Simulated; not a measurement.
# Hg4Ca2, a composed functional: a self-consistent calculation at fixed positions

Program: an electronic-structure code (development build), plane waves with its own PAW datasets. The cell is a slab in vacuum. It was generated, and needn't be a real material.

## Input

Lengths are in Å, energies in eV and positions fractional. Keys for the starting density, mixing and convergence are left out.

```yaml
crystal:
  lattice:
    - [5.944276, 0.0, 0.0]
    - [-1.898783, -4.388727, 0.0]
    - [0.0, 0.0, 20.18959276]
  atoms:
    - { symbol: Hg, position: [0.861691, 0.890585, 0.42100899] }
    - { symbol: Hg, position: [0.236657, 0.140581, 0.52108699] }
    - { symbol: Hg, position: [0.056805, 0.568392, 0.57347456] }
    - { symbol: Hg, position: [0.669335, 0.328423, 0.46739636] }
    - { symbol: Ca, position: [0.597799, 0.810556, 0.57899101] }
    - { symbol: Ca, position: [0.25898, 0.594475, 0.42236348] }
kpoints:
  mp_grid: { grid: [4, 4, 1], shift: [0.5, 0.5, 0.0] }
magnetization:
  spin_polarized: false
scf:
  occupations: { method: methfessel_paxton, width: 0.1116 }
  lower_state_search: "off"
hamiltonian:
  pseudopotentials: { kind: paw }
  xc: { exchange: { rpw86: 0.25, b88: 0.75 }, correlation: pbesol }
efield:
  axis: 3
  dipole_correction: true
basis:
  ecutwfc: 420
```

## Result

- Free energy: -59182.5048 eV per cell, -9863.7508 eV per atom (its zero depends on the PAW datasets)
- Energy extrapolated to zero smearing: -59182.5039 eV per cell
- Valence electrons: 100
- k-points at the start of the run: 8
- Spin: not polarised

Electrons near each atom are the smooth valence density's integral over a sphere (radii in Å: Hg 1.40, Ca 1.40). The spheres may overlap, only waves up to 11 Å⁻¹ are summed, and the values aren't ionic charges.

| Atom | Electrons |
|---|---|
| Hg 1 | 18.69 |
| Hg 2 | 18.80 |
| Hg 3 | 18.67 |
| Hg 4 | 18.78 |
| Ca 5 | 8.36 |
| Ca 6 | 8.41 |

Long-wave Fourier components of the smooth valence density, as its integral over the cell times exp(-iG·r), in electrons:

| h k l | d, Å | Re | Im |
|---|---|---|---|
| 0 0 1 | 20.190 | -91.3 | -1.95 |
| 0 0 2 | 10.095 | 68.3 | 3.28 |
| 0 0 3 | 6.730 | -37.9 | -3.65 |
| 1 0 0 | 5.456 | 13.5 | 1.67 |
| 1 0 1 | 5.267 | -2.79 | 0.09 |
| 1 0 -1 | 5.267 | -19.8 | -1.88 |
| 0 0 4 | 5.047 | 8.65 | 3.08 |
| 1 0 2 | 4.800 | -10.1 | -3.37 |
| 1 0 -2 | 4.800 | 20.9 | 1.10 |
| 0 1 0 | 4.389 | -2.86 | 0.93 |
| 1 -1 0 | 4.371 | 2.28 | -7.68 |
| 0 1 1 | 4.289 | 1.74 | -3.65 |
| 0 1 -1 | 4.289 | 3.02 | 7.19 |
| 1 -1 1 | 4.272 | -2.37 | 0.46 |

This state isn't known to be the ground state.
